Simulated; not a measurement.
# Rh, PBE: a self-consistent calculation at fixed positions

Program: an electronic-structure code (development build), plane waves with its own PAW datasets. The system is an isolated atom, molecule or cluster in a periodic box.

## Input

Lengths are in Å, energies in eV and positions fractional. Keys for the starting density, mixing and convergence are left out.

```yaml
crystal:
  lattice:
    - [7.969687, 0.0, 0.0]
    - [0.0, 7.969687, 0.0]
    - [0.0, 0.0, 7.969687]
  atoms:
    - { symbol: Rh, position: [0.5, 0.5, 0.5], spin: 3.0 }
kpoints:
  mp_grid: { grid: [1, 1, 1], shift: [0.0, 0.0, 0.0] }
magnetization:
  spin_polarized: true
scf:
  occupations: { method: fermi_dirac }
hamiltonian:
  pseudopotentials: { kind: paw }
  xc: pbe
basis:
  ecutwfc: 420
```

## Result

- Free energy: -6397.2532 eV per cell, -6397.2532 eV per atom (its zero depends on the PAW datasets)
- Energy extrapolated to zero smearing: -6397.1898 eV per cell
- Valence electrons: 17
- k-points at the start of the run: 1 (the crystal's symmetry wasn't imposed)
- Spin: collinear
- Total spin moment of the cell: about 2.6 μB

Electrons near each atom are the smooth valence density's integral over a sphere (radii in Å: Rh 1.40). The spheres may overlap, only waves up to 11 Å⁻¹ are summed, and the values aren't ionic charges. The spin moments are the program's own, from other spheres that don't overlap.

| Atom | Electrons | Spin moment, μB |
|---|---|---|
| Rh 1 | 15.61 | 2.60 |

Long-wave Fourier components of the smooth valence density, as its integral over the cell times exp(-iG·r), in electrons:

| h k l | d, Å | Re | Im |
|---|---|---|---|
| 0 0 1 | 7.970 | -15.7 | 0.00 |
| 0 1 0 | 7.970 | -15.7 | 0.00 |
| 1 0 0 | 7.970 | -15.7 | 0.00 |
| 0 1 1 | 5.635 | 14.6 | 0.00 |
| 0 1 -1 | 5.635 | 14.7 | 0.00 |
| 1 0 1 | 5.635 | 14.6 | 0.00 |
| 1 0 -1 | 5.635 | 14.7 | 0.00 |
| 1 1 0 | 5.635 | 14.6 | 0.00 |
| 1 -1 0 | 5.635 | 14.7 | 0.00 |
| 1 1 1 | 4.601 | -13.7 | 0.00 |
| 1 1 -1 | 4.601 | -13.7 | 0.00 |
| 1 -1 1 | 4.601 | -13.7 | 0.00 |
| 1 -1 -1 | 4.601 | -13.7 | 0.00 |
| 0 0 2 | 3.985 | 12.9 | 0.00 |

This state isn't known to be the ground state.
